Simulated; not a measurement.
# Mn6N2Te6, a composed functional: a self-consistent calculation at fixed positions

Program: an electronic-structure code (development build), plane waves with its own PAW datasets. The cell is a known structure type with other elements put in, at an estimated volume. It was generated, and needn't be a real material.

## Input

Lengths are in Å, energies in eV and positions fractional. Keys for the starting density, mixing and convergence are left out.

```yaml
crystal:
  lattice:
    - [8.860611, 0.0, 0.0]
    - [-4.430305, 7.673516, 0.0]
    - [0.0, 0.0, 4.307189]
  atoms:
    - { symbol: Mn, position: [0.176, 0.138, 0.25] }
    - { symbol: Mn, position: [0.038, 0.176, 0.75] }
    - { symbol: Mn, position: [0.862, 0.038, 0.25] }
    - { symbol: Mn, position: [0.824, 0.862, 0.75] }
    - { symbol: Mn, position: [0.962, 0.824, 0.25] }
    - { symbol: Mn, position: [0.138, 0.962, 0.75] }
    - { symbol: "N", position: [0.6667, 0.3333, 0.25] }
    - { symbol: "N", position: [0.3334, 0.6667, 0.75] }
    - { symbol: Te, position: [0.068, 0.369, 0.25] }
    - { symbol: Te, position: [0.699, 0.068, 0.75] }
    - { symbol: Te, position: [0.631, 0.699, 0.25] }
    - { symbol: Te, position: [0.932, 0.631, 0.75] }
    - { symbol: Te, position: [0.301, 0.932, 0.25] }
    - { symbol: Te, position: [0.369, 0.301, 0.75] }
kpoints:
  mp_grid: { grid: [3, 3, 4], shift: [0.0, 0.0, 0.5] }
magnetization:
  spin_polarized: false
scf:
  occupations: { method: fermi_dirac, width: 0.0477 }
  lower_state_search: "off"
hamiltonian:
  pseudopotentials: { kind: paw }
  xc: { exchange: pbe, correlation: lyp }
basis:
  ecutwfc: 420
```

## Result

- Free energy: -66009.3514 eV per cell, -4714.9537 eV per atom (its zero depends on the PAW datasets)
- Energy extrapolated to zero smearing: -66009.2445 eV per cell
- Valence electrons: 196
- k-points at the start of the run: 10
- Spin: not polarised

Electrons near each atom are the smooth valence density's integral over a sphere (radii in Å: Mn 1.40, N 1.02, Te 1.40). The spheres may overlap, only waves up to 11 Å⁻¹ are summed, and the values aren't ionic charges.

| Atom | Electrons |
|---|---|
| Mn 1 | 14.93 |
| Mn 2 | 14.93 |
| Mn 3 | 14.93 |
| Mn 4 | 14.93 |
| Mn 5 | 14.93 |
| Mn 6 | 14.93 |
| N 7 | 4.19 |
| N 8 | 4.19 |
| Te 9 | 14.12 |
| Te 10 | 14.12 |
| Te 11 | 14.12 |
| Te 12 | 14.12 |
| Te 13 | 14.12 |
| Te 14 | 14.12 |

Long-wave Fourier components of the smooth valence density, as its integral over the cell times exp(-iG·r), in electrons:

| h k l | d, Å | Re | Im |
|---|---|---|---|
| 0 1 0 | 7.673 | 50.9 | 0.00 |
| 1 0 0 | 7.673 | 50.9 | 0.00 |
| 1 -1 0 | 7.673 | 50.9 | 0.00 |
| 1 1 0 | 4.430 | -6.78 | 0.00 |
| 1 -2 0 | 4.430 | -6.78 | 0.00 |
| 2 -1 0 | 4.430 | -6.78 | -0.01 |
| 0 2 0 | 3.837 | -5.82 | 0.00 |
| 2 0 0 | 3.837 | -5.82 | 0.00 |
| 2 -2 0 | 3.837 | -5.82 | 0.00 |
| 0 1 1 | 3.756 | 4.68 | 0.00 |
| 0 1 -1 | 3.756 | -4.68 | 0.00 |
| 1 0 1 | 3.756 | -4.68 | 0.00 |
| 1 0 -1 | 3.756 | 4.68 | 0.00 |
| 1 -1 1 | 3.756 | 4.68 | 0.00 |

This state isn't known to be the ground state.
